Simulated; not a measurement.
# TiPb, r2SCAN: a self-consistent calculation at fixed positions

Program: an electronic-structure code (development build), plane waves with its own PAW datasets. The cell is a known structure type with other elements put in, at an estimated volume. It was generated, and needn't be a real material.

## Input

Lengths are in Å, energies in eV and positions fractional. Keys for the starting density, mixing and convergence are left out.

```yaml
crystal:
  lattice:
    - [4.122345, 0.0, 0.0]
    - [0.0, 4.122345, 0.0]
    - [0.0, 0.0, 5.119145]
  atoms:
    - { symbol: Ti, position: [0.5, 0.5, 0.5] }
    - { symbol: Pb, position: [0.0, 0.0, 0.0] }
kpoints:
  mp_grid: { grid: [5, 5, 4], shift: [0.0, 0.0, 0.0] }
magnetization:
  spin_polarized: false
scf:
  occupations: { method: methfessel_paxton, width: 0.0101 }
  lower_state_search: "off"
hamiltonian:
  pseudopotentials: { kind: paw }
  xc: r2scan
basis:
  ecutwfc: 500
```

## Result

- Free energy: -14421.5816 eV per cell, -7210.7908 eV per atom (its zero depends on the PAW datasets)
- Energy extrapolated to zero smearing: -14421.5816 eV per cell
- Valence electrons: 26
- k-points at the start of the run: 18
- Spin: not polarised

Electrons near each atom are the smooth valence density's integral over a sphere (radii in Å: Ti 1.40, Pb 1.40). The spheres may overlap, only waves up to 11 Å⁻¹ are summed, and the values aren't ionic charges.

| Atom | Electrons |
|---|---|
| Ti 1 | 10.20 |
| Pb 2 | 11.83 |

Long-wave Fourier components of the smooth valence density, as its integral over the cell times exp(-iG·r), in electrons:

| h k l | d, Å | Re | Im |
|---|---|---|---|
| 0 0 1 | 5.119 | 1.25 | 0.00 |
| 0 1 0 | 4.122 | 1.03 | 0.00 |
| 1 0 0 | 4.122 | 1.03 | 0.00 |
| 0 1 1 | 3.211 | 15.4 | 0.00 |
| 0 1 -1 | 3.211 | 15.4 | 0.00 |
| 1 0 1 | 3.211 | 15.4 | 0.00 |
| 1 0 -1 | 3.211 | 15.4 | 0.00 |
| 1 1 0 | 2.915 | 14.2 | 0.00 |
| 1 -1 0 | 2.915 | 14.2 | 0.00 |
| 0 0 2 | 2.560 | 12.6 | 0.00 |
| 1 1 1 | 2.533 | -0.11 | 0.00 |
| 1 1 -1 | 2.533 | -0.11 | 0.00 |
| 1 -1 1 | 2.533 | -0.11 | 0.00 |
| 1 -1 -1 | 2.533 | -0.11 | 0.00 |

This state isn't known to be the ground state.
